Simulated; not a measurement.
# K2NiO2, r2SCANh: a self-consistent calculation at fixed positions

Program: an electronic-structure code (development build), plane waves with its own PAW datasets. The cell matches entry 1530497 of the Crystallography Open Database, at 1.038 times its volume per atom.

## Input

Lengths are in Å, energies in eV and positions fractional. Keys for the starting density, mixing and convergence are left out.

```yaml
crystal:
  lattice:
    - [-2.0009213, 2.0009213, 6.49884336]
    - [2.0009213, -2.0009213, 6.49884336]
    - [2.0009213, 2.0009213, -6.49884336]
  atoms:
    - { symbol: K, position: [0.6574, 0.6574, 0.0] }
    - { symbol: K, position: [0.3426, 0.3426, 0.0] }
    - { symbol: Ni, position: [0.0, 0.0, 0.0], spin: 2.0 }
    - { symbol: O, position: [0.8686, 0.8686, 0.0] }
    - { symbol: O, position: [0.1314, 0.1314, 0.0] }
kpoints:
  mp_grid: { grid: [3, 3, 4], shift: [0, 0, 0] }
magnetization:
  spin_polarized: true
scf:
  occupations: { method: fermi_dirac }
hamiltonian:
  pseudopotentials: { kind: paw }
  xc: r2scanh
basis:
  ecutwfc: 500
```

## Result

The hybrid ran on the mesh above. Its free energy and density were then corrected to a 5×5×6 mesh, by adding the change that an r2SCAN run showed between the two meshes.

- Free energy: -10067.4109 eV per cell, -2013.4822 eV per atom (its zero depends on the PAW datasets)
- Valence electrons: 48
- k-points at the start of the run: 14
- Spin: collinear
- Total spin moment of the cell: about 2.0 μB

Electrons near each atom are the smooth valence density's integral over a sphere (radii in Å: K 1.40, Ni 1.38, O 0.95). The spheres may overlap, only waves up to 11 Å⁻¹ are summed, and the values aren't ionic charges. The spin moments are the program's own, from other spheres that don't overlap.

| Atom | Electrons | Spin moment, μB |
|---|---|---|
| K 1 | 7.85 | 0.00 |
| K 2 | 7.85 | 0.00 |
| Ni 3 | 18.47 | 1.38 |
| O 4 | 5.66 | 0.28 |
| O 5 | 5.66 | 0.28 |

Long-wave Fourier components of the smooth valence density, as its integral over the cell times exp(-iG·r), in electrons:

| h k l | d, Å | Re | Im |
|---|---|---|---|
| 1 1 -1 | 6.499 | 9.71 | 0.00 |
| 0 1 0 | 3.825 | 15.2 | 0.00 |
| 0 1 -1 | 3.825 | 15.2 | 0.00 |
| 1 0 0 | 3.825 | 15.2 | 0.00 |
| 1 0 -1 | 3.825 | 15.2 | 0.00 |
| 2 2 -2 | 3.249 | -3.05 | 0.00 |
| 1 2 -1 | 2.940 | 16.0 | 0.00 |
| 1 2 -2 | 2.940 | 16.0 | 0.00 |
| 2 1 -2 | 2.940 | 16.0 | 0.00 |
| 2 1 -1 | 2.940 | 16.0 | 0.00 |
| 0 0 1 | 2.830 | 31.3 | 0.00 |
| 1 -1 0 | 2.830 | 31.3 | 0.00 |
| 0 2 -1 | 2.595 | 8.24 | 0.00 |
| 1 1 0 | 2.595 | 8.24 | 0.00 |

This state isn't known to be the ground state.
